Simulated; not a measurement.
# MnP, PBEsol +U: a self-consistent calculation at fixed positions

Program: an electronic-structure code (development build), plane waves with its own PAW datasets. The cell is a known structure type with other elements put in, at an estimated volume. It was generated, and needn't be a real material.

## Input

Lengths are in Å, energies in eV and positions fractional. Keys for the starting density, mixing and convergence are left out.

```yaml
crystal:
  lattice:
    - [0.0, 2.68247505, 2.68247505]
    - [2.68247505, 0.0, 2.68247505]
    - [2.68247505, 2.68247505, 0.0]
  atoms:
    - { symbol: Mn, position: [0.0, 0.0, 0.0], spin: 4.0 }
    - { symbol: P, position: [0.25, 0.25, 0.25] }
kpoints:
  mp_grid: { grid: [6, 6, 6], shift: [0.0, 0.0, 0.0] }
magnetization:
  spin_polarized: true
scf:
  occupations: { method: fermi_dirac, width: 0.0863 }
hamiltonian:
  pseudopotentials: { kind: paw }
  xc: pbesol
  hubbard:
    projectors: all-electron-ortho-atomic
    sites: [{ species: Mn, l: d, u_eff: 2.77 }]
basis:
  ecutwfc: 420
```

## Result

- Free energy: -4607.1272 eV per cell, -2303.5636 eV per atom (its zero depends on the PAW datasets)
- Energy extrapolated to zero smearing: -4607.1184 eV per cell
- Valence electrons: 20
- k-points at the start of the run: 16
- Spin: collinear
- Total spin moment of the cell: about 4.0 μB

Electrons near each atom are the smooth valence density's integral over a sphere (radii in Å: Mn 1.40, P 1.39). The spheres may overlap, only waves up to 11 Å⁻¹ are summed, and the values aren't ionic charges. The spin moments are the program's own, from other spheres that don't overlap.

| Atom | Electrons | Spin moment, μB |
|---|---|---|
| Mn 1 | 14.46 | 3.75 |
| P 2 | 4.78 | -0.21 |

Eigenvalues of the Hubbard occupation matrices (spin up; spin down):

- Mn 1 3d: 0.94 0.94 0.94 0.98 0.98; 0.06 0.06 0.17 0.17 0.17

Long-wave Fourier components of the smooth valence density, as the integral over the cell of the density times exp(-iG·r), in electrons:

| h k l | d, Å | Re | Im |
|---|---|---|---|
| 0 0 1 | 3.098 | 10.5 | -1.94 |
| 0 1 0 | 3.098 | 10.5 | -1.94 |
| 1 0 0 | 3.098 | 10.5 | -1.94 |
| 1 1 1 | 3.098 | 10.5 | 1.94 |
| 0 1 1 | 2.683 | 8.24 | 0.00 |
| 1 0 1 | 2.683 | 8.24 | 0.00 |
| 1 1 0 | 2.683 | 8.24 | 0.00 |
| 1 2 1 | 1.897 | 7.28 | 0.00 |
| 2 1 1 | 1.897 | 7.28 | 0.00 |
| 0 1 -1 | 1.897 | 7.28 | 0.00 |
| 1 0 -1 | 1.897 | 7.28 | 0.00 |
| 1 1 2 | 1.897 | 7.28 | 0.00 |
| 1 -1 0 | 1.897 | 7.28 | 0.00 |
| 0 1 2 | 1.618 | 5.81 | -0.15 |

This state isn't known to be the ground state.
